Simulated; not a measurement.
# CoO2H2, a composed functional: a self-consistent calculation at fixed positions

Program: an electronic-structure code (development build), plane waves with its own PAW datasets. The cell is a slab in vacuum. It was generated, and needn't be a real material.

## Input

Lengths are in Å, energies in eV and positions fractional. Keys for the starting density, mixing and convergence are left out.

```yaml
crystal:
  lattice:
    - [3.22418, 0.0, 0.0]
    - [-0.017094, 4.712889, 0.0]
    - [0.0, 0.0, 18.89757811]
  atoms:
    - { symbol: Co, position: [0.748979, 0.003276, 0.49921738] }
    - { symbol: O, position: [0.254376, 0.225163, 0.55020691] }
    - { symbol: O, position: [0.259943, 0.774863, 0.45027724] }
    - { symbol: H, position: [0.242856, 0.426145, 0.54867756] }
    - { symbol: H, position: [0.254906, 0.568033, 0.44979309] }
kpoints:
  mp_grid: { grid: [6, 4, 1], shift: [0.5, 0.5, 0.0] }
magnetization:
  spin_polarized: false
scf:
  occupations: { method: methfessel_paxton, width: 0.1844 }
  lower_state_search: "off"
hamiltonian:
  pseudopotentials: { kind: paw }
  xc: { exchange: { rpbe: 0.86, slater: 0.14 }, correlation: vwn5 }
efield:
  axis: 3
  dipole_correction: true
basis:
  ecutwfc: 420
```

## Result

- Free energy: -6325.7327 eV per cell, -1265.1465 eV per atom (its zero depends on the PAW datasets)
- Energy extrapolated to zero smearing: -6325.7244 eV per cell
- Valence electrons: 31
- k-points at the start of the run: 12
- Spin: not polarised

Electrons near each atom are the smooth valence density's integral over a sphere (radii in Å: Co 1.39, O 0.95, H 0.66). The spheres may overlap, only waves up to 11 Å⁻¹ are summed, and the values aren't ionic charges.

| Atom | Electrons |
|---|---|
| Co 1 | 16.07 |
| O 2 | 5.77 |
| O 3 | 5.75 |
| H 4 | 1.11 |
| H 5 | 1.03 |

Long-wave Fourier components of the smooth valence density, as the integral over the cell of the density times exp(-iG·r), in electrons:

| h k l | d, Å | Re | Im |
|---|---|---|---|
| 0 0 1 | 18.898 | -30.0 | -0.07 |
| 0 0 2 | 9.449 | 27.2 | 0.14 |
| 0 0 3 | 6.299 | -23.1 | -0.21 |
| 0 0 4 | 4.724 | 18.4 | 0.28 |
| 0 1 0 | 4.713 | 15.2 | -0.33 |
| 0 1 1 | 4.573 | -11.4 | 0.26 |
| 0 1 -1 | 4.573 | -18.6 | 0.38 |
| 0 1 2 | 4.217 | 8.01 | -0.17 |
| 0 1 -2 | 4.217 | 21.2 | -0.42 |
| 0 0 5 | 3.780 | -13.8 | -0.34 |
| 0 1 3 | 3.774 | -5.34 | 0.08 |
| 0 1 -3 | 3.774 | -22.6 | 0.45 |
| 0 1 4 | 3.337 | 3.69 | 0.01 |
| 0 1 -4 | 3.337 | 22.6 | -0.47 |

This state isn't known to be the ground state. Spin polarisation was switched off, and a magnetic state may lie much lower.
